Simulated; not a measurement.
# Fe2Li2As2, PBE: a self-consistent calculation at fixed positions

Program: an electronic-structure code (development build), plane waves with its own PAW datasets. The cell is strained, with displaced atoms. It was generated, and needn't be a real material.

## Input

Lengths are in Å, energies in eV and positions fractional. Keys for the starting density, mixing and convergence are left out.

```yaml
crystal:
  lattice:
    - [3.794489, -0.050536, 0.010476]
    - [-0.050536, 3.802082, 0.017233]
    - [0.017615, 0.028976, 6.448022]
  atoms:
    - { symbol: Fe, position: [0.972346, 0.980725, 0.997535] }
    - { symbol: Fe, position: [0.535875, 0.566157, 0.98778] }
    - { symbol: Li, position: [0.424592, 0.023739, 0.735924] }
    - { symbol: Li, position: [0.009649, 0.536154, 0.241649] }
    - { symbol: As, position: [0.473474, 0.995294, 0.239413] }
    - { symbol: As, position: [0.007562, 0.527654, 0.777589] }
kpoints:
  mp_grid: { grid: [5, 5, 3], shift: [0.0, 0.0, 0.0] }
magnetization:
  spin_polarized: false
scf:
  occupations: { method: tetrahedron }
  lower_state_search: "off"
hamiltonian:
  pseudopotentials: { kind: paw }
  xc: pbe
basis:
  ecutwfc: 420
```

## Result

- Free energy: -19083.7038 eV per cell, -3180.6173 eV per atom (its zero depends on the PAW datasets)
- Valence electrons: 68
- k-points at the start of the run: 38
- Spin: not polarised

Electrons near each atom are the smooth valence density's integral over a sphere (radii in Å: Fe 1.40, Li 1.40, As 1.40). The spheres may overlap, only waves up to 11 Å⁻¹ are summed, and the values aren't ionic charges.

| Atom | Electrons |
|---|---|
| Fe 1 | 16.20 |
| Fe 2 | 16.22 |
| Li 3 | 3.09 |
| Li 4 | 3.14 |
| As 5 | 14.22 |
| As 6 | 14.47 |

Long-wave Fourier components of the smooth valence density, as its integral over the cell times exp(-iG·r), in electrons:

| h k l | d, Å | Re | Im |
|---|---|---|---|
| 0 0 1 | 6.448 | 32.7 | 1.18 |
| 0 1 0 | 3.801 | 1.20 | 9.31 |
| 1 0 0 | 3.793 | 0.52 | 1.55 |
| 0 1 1 | 3.288 | -1.57 | -11.0 |
| 1 0 1 | 3.278 | 0.85 | 21.2 |
| 1 0 -1 | 3.261 | 2.27 | -11.8 |
| 0 1 -1 | 3.261 | 0.76 | 24.4 |
| 0 0 2 | 3.224 | -0.49 | 3.83 |
| 1 -1 0 | 2.721 | -0.38 | -1.20 |
| 1 1 0 | 2.650 | -2.66 | -3.11 |
| 1 -1 -1 | 2.510 | 17.6 | 0.90 |
| 1 -1 1 | 2.505 | 18.5 | 3.53 |
| 0 1 2 | 2.470 | -0.79 | -1.66 |
| 1 0 2 | 2.463 | -0.24 | 9.53 |

This state isn't known to be the ground state.
